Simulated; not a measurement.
# MnNbF6, a composed functional: a self-consistent calculation at fixed positions

Program: an electronic-structure code (development build), plane waves with its own PAW datasets. The cell is disordered. It was generated, and needn't be a real material.

## Input

Lengths are in Å, energies in eV and positions fractional. Keys for the starting density, mixing and convergence are left out.

```yaml
crystal:
  lattice:
    - [5.799425, -0.177699, -0.240436]
    - [0.202347, 4.522054, -0.367376]
    - [-0.108248, 0.982491, 4.979282]
  atoms:
    - { symbol: Mn, position: [0.761883, 0.849777, 0.7984] }
    - { symbol: Nb, position: [0.594638, 0.354266, 0.284107] }
    - { symbol: F, position: [0.195396, 0.021125, 0.577725] }
    - { symbol: F, position: [0.915337, 0.842065, 0.308861] }
    - { symbol: F, position: [0.088061, 0.4381, 0.420966] }
    - { symbol: F, position: [0.30248, 0.86584, 0.246191] }
    - { symbol: F, position: [0.108166, 0.182212, 0.943568] }
    - { symbol: F, position: [0.208945, 0.707138, 0.898306] }
kpoints:
  mp_grid: { grid: [3, 4, 4], shift: [0.5, 0.0, 0.5] }
magnetization:
  spin_polarized: false
scf:
  occupations: { method: fermi_dirac }
  lower_state_search: "off"
hamiltonian:
  pseudopotentials: { kind: paw }
  xc: { exchange: slater, correlation: pbe }
basis:
  ecutwfc: 420
```

## Result

- Free energy: -12893.3962 eV per cell, -1611.6745 eV per atom (its zero depends on the PAW datasets)
- Energy extrapolated to zero smearing: -12893.0679 eV per cell
- Valence electrons: 70
- k-points at the start of the run: 24
- Spin: not polarised

Electrons near each atom are the smooth valence density's integral over a sphere (radii in Å: Mn 1.40, Nb 1.40, F 0.96). The spheres may overlap, only waves up to 11 Å⁻¹ are summed, and the values aren't ionic charges.

| Atom | Electrons |
|---|---|
| Mn 1 | 13.46 |
| Nb 2 | 10.44 |
| F 3 | 6.36 |
| F 4 | 6.43 |
| F 5 | 6.40 |
| F 6 | 6.40 |
| F 7 | 6.41 |
| F 8 | 6.39 |

Long-wave Fourier components of the smooth valence density, as the integral over the cell of the density times exp(-iG·r), in electrons:

| h k l | d, Å | Re | Im |
|---|---|---|---|
| 1 0 0 | 5.792 | 10.7 | -4.15 |
| 0 0 1 | 5.032 | -0.47 | -3.61 |
| 0 1 0 | 4.511 | 10.5 | 9.70 |
| 1 0 -1 | 3.938 | 2.58 | -4.86 |
| 1 0 1 | 3.673 | -4.24 | 6.08 |
| 1 1 0 | 3.603 | 0.87 | 2.95 |
| 0 1 1 | 3.567 | -5.24 | 13.5 |
| 1 -1 0 | 3.516 | 8.31 | -4.16 |
| 0 1 -1 | 3.184 | 9.39 | -4.19 |
| 1 -1 -1 | 3.079 | 14.2 | -3.00 |
| 1 1 1 | 2.998 | 1.46 | -10.5 |
| 2 0 0 | 2.896 | -14.3 | -12.5 |
| 1 1 -1 | 2.866 | 3.35 | 11.1 |
| 1 -1 1 | 2.719 | -9.85 | 14.9 |

This state isn't known to be the ground state. Spin polarisation was switched off, and a magnetic state may lie much lower.
